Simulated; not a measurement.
# F6FeSn, r2SCAN +U: a self-consistent calculation at fixed positions

Program: an electronic-structure code (development build), plane waves with its own PAW datasets. The cell matches entry 1537432 of the Crystallography Open Database, at 1.034 times its volume per atom.

## Input

Lengths are in Å, energies in eV and positions fractional. Keys for the starting density, mixing and convergence are left out.

```yaml
crystal:
  lattice:
    - [2.6649271, 1.53859844, 4.74091037]
    - [-2.6649271, 1.53859844, 4.74091037]
    - [0.0, -3.07719689, 4.74091037]
  atoms:
    - { symbol: F, position: [0.421, 0.809, 0.019] }
    - { symbol: F, position: [0.019, 0.421, 0.809] }
    - { symbol: F, position: [0.809, 0.019, 0.421] }
    - { symbol: F, position: [0.579, 0.191, 0.981] }
    - { symbol: F, position: [0.981, 0.579, 0.191] }
    - { symbol: F, position: [0.191, 0.981, 0.579] }
    - { symbol: Fe, position: [0.5, 0.5, 0.5], spin: 4.0 }
    - { symbol: Sn, position: [0.0, 0.0, 0.0] }
kpoints:
  mp_grid: { grid: [4, 4, 4], shift: [0.5, 0.5, 0.5] }
magnetization:
  spin_polarized: true
scf:
  occupations: { method: cold, width: 0.0688 }
hamiltonian:
  pseudopotentials: { kind: paw }
  xc: r2scan
  hubbard:
    projectors: all-electron-ortho-atomic
    sites: [{ species: Fe, l: d, u_eff: 1.78 }]
basis:
  ecutwfc: 500
```

## Result

- Free energy: -15383.9449 eV per cell, -1922.9931 eV per atom (its zero depends on the PAW datasets)
- Energy extrapolated to zero smearing: -15383.9449 eV per cell
- Valence electrons: 72
- k-points at the start of the run: 32 (the crystal's symmetry wasn't imposed)
- Spin: collinear
- Total spin moment of the cell: about 4.0 μB

Electrons near each atom are the smooth valence density's integral over a sphere (radii in Å: F 0.96, Fe 1.40, Sn 1.40). The spheres may overlap, only waves up to 11 Å⁻¹ are summed, and the values aren't ionic charges. The spin moments are the program's own, from other spheres that don't overlap.

| Atom | Electrons | Spin moment, μB |
|---|---|---|
| F 1 | 6.70 | 0.01 |
| F 2 | 6.71 | 0.01 |
| F 3 | 6.70 | 0.01 |
| F 4 | 6.70 | 0.01 |
| F 5 | 6.71 | 0.01 |
| F 6 | 6.70 | 0.01 |
| Fe 7 | 14.33 | 3.73 |
| Sn 8 | 12.47 | 0.00 |

Eigenvalues of the Hubbard occupation matrices (spin up; spin down):

- Fe 7 3d: 1.00 1.00 1.00 1.00 1.00; 0.01 0.01 0.04 0.05 1.00

Long-wave Fourier components of the smooth valence density, as its integral over the cell times exp(-iG·r), in electrons:

| h k l | d, Å | Re | Im |
|---|---|---|---|
| 1 1 1 | 4.741 | -2.52 | 0.00 |
| 0 0 1 | 4.390 | 3.18 | 0.00 |
| 0 1 0 | 4.390 | 3.17 | 0.00 |
| 1 0 0 | 4.390 | 3.12 | 0.00 |
| 1 1 0 | 3.872 | 17.8 | 0.00 |
| 0 1 1 | 3.872 | 17.8 | 0.00 |
| 1 0 1 | 3.872 | 17.7 | 0.00 |
| 1 1 2 | 2.817 | 21.9 | 0.00 |
| 1 2 1 | 2.817 | 21.9 | 0.00 |
| 2 1 1 | 2.817 | 22.0 | 0.00 |
| 1 0 -1 | 2.665 | 4.24 | 0.00 |
| 0 1 -1 | 2.665 | 4.13 | 0.00 |
| 1 -1 0 | 2.665 | 4.23 | 0.00 |
| 2 2 1 | 2.422 | -7.82 | 0.00 |

This state isn't known to be the ground state.
